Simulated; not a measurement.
# Se2V2O7, a composed functional: a self-consistent calculation at fixed positions

Program: an electronic-structure code (development build), plane waves with its own PAW datasets. The cell is a known structure type with other elements put in, then strained and with its atoms displaced. It was generated, and needn't be a real material.

## Input

Lengths are in Å, energies in eV and positions fractional. Keys for the starting density, mixing and convergence are left out.

```yaml
crystal:
  lattice:
    - [3.518398, 4.508749, -0.008586]
    - [3.610036, -4.579344, 0.050819]
    - [1.087947, 0.020704, -4.647838]
  atoms:
    - { symbol: Se, position: [0.789556, 0.785776, 0.38255] }
    - { symbol: Se, position: [0.2383, 0.231174, 0.595735] }
    - { symbol: V, position: [0.713811, 0.303034, 0.995306] }
    - { symbol: V, position: [0.323364, 0.674449, 0.971133] }
    - { symbol: O, position: [0.598016, 0.595105, 0.705148] }
    - { symbol: O, position: [0.398893, 0.398955, 0.309883] }
    - { symbol: O, position: [0.013028, 0.020481, 0.510948] }
    - { symbol: O, position: [0.620941, 0.943452, 0.208412] }
    - { symbol: O, position: [0.07865, 0.398035, 0.782599] }
    - { symbol: O, position: [0.384428, 0.103322, 0.77223] }
    - { symbol: O, position: [0.935911, 0.636561, 0.218772] }
kpoints:
  mp_grid: { grid: [4, 3, 4], shift: [0.5, 0.0, 0.0] }
magnetization:
  spin_polarized: false
scf:
  occupations: { method: fermi_dirac }
  lower_state_search: "off"
hamiltonian:
  pseudopotentials: { kind: paw }
  xc:
    exchange: { pbe: { weight: 1.0, kappa: 0.639, mu: 0.1109 } }
    correlation: pbe
basis:
  ecutwfc: 420
```

## Result

- Free energy: -20465.5863 eV per cell, -1860.5078 eV per atom (its zero depends on the PAW datasets)
- Energy extrapolated to zero smearing: -20465.3094 eV per cell
- Valence electrons: 100
- k-points at the start of the run: 24
- Spin: not polarised

Electrons near each atom are the smooth valence density's integral over a sphere (radii in Å: Se 1.40, V 1.40, O 0.95). The spheres may overlap, only waves up to 11 Å⁻¹ are summed, and the values aren't ionic charges.

| Atom | Electrons |
|---|---|
| Se 1 | 17.44 |
| Se 2 | 18.73 |
| V 3 | 11.78 |
| V 4 | 11.80 |
| O 5 | 5.66 |
| O 6 | 5.85 |
| O 7 | 5.82 |
| O 8 | 5.71 |
| O 9 | 5.72 |
| O 10 | 5.95 |
| O 11 | 5.90 |

Long-wave Fourier components of the smooth valence density, as its integral over the cell times exp(-iG·r), in electrons:

| h k l | d, Å | Re | Im |
|---|---|---|---|
| 0 1 0 | 5.581 | -5.98 | -2.24 |
| 1 0 0 | 5.461 | -4.63 | -0.28 |
| 0 0 1 | 4.654 | -4.31 | 1.47 |
| 1 -1 0 | 4.543 | 19.7 | 1.48 |
| 0 1 1 | 3.918 | 6.67 | -1.57 |
| 1 0 1 | 3.912 | 9.97 | 0.56 |
| 1 1 0 | 3.475 | -13.9 | 4.27 |
| 0 1 -1 | 3.308 | -29.7 | 4.37 |
| 1 -1 1 | 3.272 | -39.7 | 1.83 |
| 1 0 -1 | 3.260 | -30.0 | 5.23 |
| 1 -1 -1 | 3.230 | -37.7 | 4.44 |
| 1 1 1 | 3.139 | 41.4 | 0.48 |
| 1 -2 0 | 2.800 | 13.3 | -2.90 |
| 0 2 0 | 2.790 | -17.9 | -1.95 |

This state isn't known to be the ground state.
